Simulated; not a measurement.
# Cd2In4Se8, a composed functional: a self-consistent calculation at fixed positions

Program: an electronic-structure code (development build), plane waves with its own PAW datasets. The cell is a known structure type with other elements put in, at an estimated volume, with no exact symmetry. It was generated, and needn't be a real material.

## Input

Lengths are in Å, energies in eV and positions fractional. Keys for the starting density, mixing and convergence are left out.

```yaml
crystal:
  lattice:
    - [0.03347618, 5.81149926, 5.84623212]
    - [5.65588663, 0.17036056, 5.70934774]
    - [5.80601844, 5.82474669, 0.02022875]
  atoms:
    - { symbol: Cd, position: [0.965404, 0.007881, 0.015627] }
    - { symbol: Cd, position: [0.244385, 0.232578, 0.280954] }
    - { symbol: In, position: [0.616669, 0.627435, 0.617823] }
    - { symbol: In, position: [0.114285, 0.63379, 0.612296] }
    - { symbol: In, position: [0.624096, 0.616437, 0.121103] }
    - { symbol: In, position: [0.621098, 0.107792, 0.638512] }
    - { symbol: Se, position: [0.386383, 0.364888, 0.3974] }
    - { symbol: Se, position: [0.413876, 0.871348, 0.881145] }
    - { symbol: Se, position: [0.364943, 0.408095, 0.846868] }
    - { symbol: Se, position: [0.833767, 0.41048, 0.873064] }
    - { symbol: Se, position: [0.831525, 0.390432, 0.392398] }
    - { symbol: Se, position: [0.844204, 0.867907, 0.876871] }
    - { symbol: Se, position: [0.364786, 0.831643, 0.404927] }
    - { symbol: Se, position: [0.864727, 0.875676, 0.420507] }
kpoints:
  mp_grid: { grid: [3, 3, 3], shift: [0.5, 0.5, 0.5] }
magnetization:
  spin_polarized: false
scf:
  occupations: { method: fermi_dirac }
  lower_state_search: "off"
hamiltonian:
  pseudopotentials: { kind: paw }
  xc: { exchange: { slater: 0.75, pbe: 0.25 }, correlation: pbe }
basis:
  ecutwfc: 420
```

## Result

- Free energy: -81038.7159 eV per cell, -5788.4797 eV per atom (its zero depends on the PAW datasets)
- Energy extrapolated to zero smearing: -81038.7108 eV per cell
- Valence electrons: 220
- k-points at the start of the run: 14
- Spin: not polarised

Electrons near each atom are the smooth valence density's integral over a sphere (radii in Å: Cd 1.40, In 1.40, Se 1.40). The spheres may overlap, only waves up to 11 Å⁻¹ are summed, and the values aren't ionic charges.

| Atom | Electrons |
|---|---|
| Cd 1 | 18.64 |
| Cd 2 | 18.67 |
| In 3 | 11.40 |
| In 4 | 11.44 |
| In 5 | 11.45 |
| In 6 | 11.50 |
| Se 7 | 14.98 |
| Se 8 | 15.00 |
| Se 9 | 14.90 |
| Se 10 | 15.02 |
| Se 11 | 14.97 |
| Se 12 | 14.98 |
| Se 13 | 15.04 |
| Se 14 | 15.06 |

Long-wave Fourier components of the smooth valence density, as its integral over the cell times exp(-iG·r), in electrons:

| h k l | d, Å | Re | Im |
|---|---|---|---|
| 1 1 1 | 6.711 | -7.12 | -8.23 |
| 0 0 1 | 6.680 | -9.71 | 5.77 |
| 1 0 0 | 6.658 | -8.41 | 11.1 |
| 0 1 0 | 6.450 | -2.96 | 6.32 |
| 1 1 0 | 5.765 | 1.94 | 1.14 |
| 1 0 1 | 5.729 | -4.44 | 5.12 |
| 0 1 1 | 5.711 | -3.16 | -0.49 |
| 2 1 1 | 4.122 | 33.8 | 8.28 |
| 1 1 2 | 4.112 | 33.2 | -4.74 |
| 1 0 -1 | 4.101 | 31.2 | 14.6 |
| 1 2 1 | 4.015 | 32.2 | -13.0 |
| 0 1 -1 | 4.008 | 33.4 | 4.38 |
| 1 -1 0 | 3.981 | 32.9 | 2.73 |
| 2 1 0 | 3.508 | 24.3 | 32.0 |

This state isn't known to be the ground state.
